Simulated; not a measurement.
# Al2HgSe4, r2SCAN: a self-consistent calculation at fixed positions

Program: an electronic-structure code (development build), plane waves with its own PAW datasets. The cell matches entry 1537368 of the Crystallography Open Database, at 1.000 times its volume per atom.

## Input

Lengths are in Å, energies in eV and positions fractional. Keys for the starting density, mixing and convergence are left out.

```yaml
crystal:
  lattice:
    - [0.0, 5.708216, 0.0]
    - [5.708216, 0.0, 0.0]
    - [2.854108, 2.854108, -5.370204]
  atoms:
    - { symbol: Al, position: [0.75, 0.25, 0.5] }
    - { symbol: Hg, position: [0.0, 0.0, 0.0] }
    - { symbol: Se, position: [0.403, 0.413, 0.724] }
    - { symbol: Se, position: [0.587, 0.127, 0.276] }
    - { symbol: Se, position: [0.873, 0.863, 0.724] }
    - { symbol: Se, position: [0.137, 0.597, 0.276] }
    - { symbol: Al, position: [0.5, 0.5, 0.0] }
kpoints:
  mp_grid: { grid: [4, 4, 4], shift: [0.0, 0.0, 0.0] }
magnetization:
  spin_polarized: false
scf:
  occupations: { method: fermi_dirac, width: 0.044 }
  lower_state_search: "off"
hamiltonian:
  pseudopotentials: { kind: paw }
  xc: r2scan
basis:
  ecutwfc: 500
```

## Result

- Free energy: -36826.9008 eV per cell, -5260.9858 eV per atom (its zero depends on the PAW datasets)
- Energy extrapolated to zero smearing: -36826.9008 eV per cell
- Valence electrons: 90
- k-points at the start of the run: 14
- Spin: not polarised

Electrons near each atom are the smooth valence density's integral over a sphere (radii in Å: Al 1.40, Hg 1.40, Se 1.40). The spheres may overlap, only waves up to 11 Å⁻¹ are summed, and the values aren't ionic charges.

| Atom | Electrons |
|---|---|
| Al 1 | 2.26 |
| Hg 2 | 18.64 |
| Se 3 | 15.21 |
| Se 4 | 15.21 |
| Se 5 | 15.21 |
| Se 6 | 15.21 |
| Al 7 | 2.31 |

Long-wave Fourier components of the smooth valence density, as its integral over the cell times exp(-iG·r), in electrons:

| h k l | d, Å | Re | Im |
|---|---|---|---|
| 0 0 1 | 5.370 | 7.83 | 0.00 |
| 0 1 0 | 5.041 | 10.6 | -0.20 |
| 0 1 1 | 5.041 | 10.6 | 0.20 |
| 1 0 0 | 5.041 | 10.6 | 0.20 |
| 1 0 1 | 5.041 | 10.6 | -0.20 |
| 1 1 1 | 4.036 | 15.8 | 0.00 |
| 1 -1 0 | 4.036 | 15.8 | 0.00 |
| 1 1 0 | 3.227 | 14.3 | 44.4 |
| 1 1 2 | 3.227 | 14.3 | -44.4 |
| 1 -1 1 | 3.227 | 14.3 | 44.4 |
| 1 -1 -1 | 3.227 | 14.3 | -44.4 |
| 0 1 2 | 3.033 | 16.9 | -1.03 |
| 0 1 -1 | 3.033 | 16.9 | 1.03 |
| 1 0 2 | 3.033 | 16.9 | 1.03 |

This state isn't known to be the ground state.
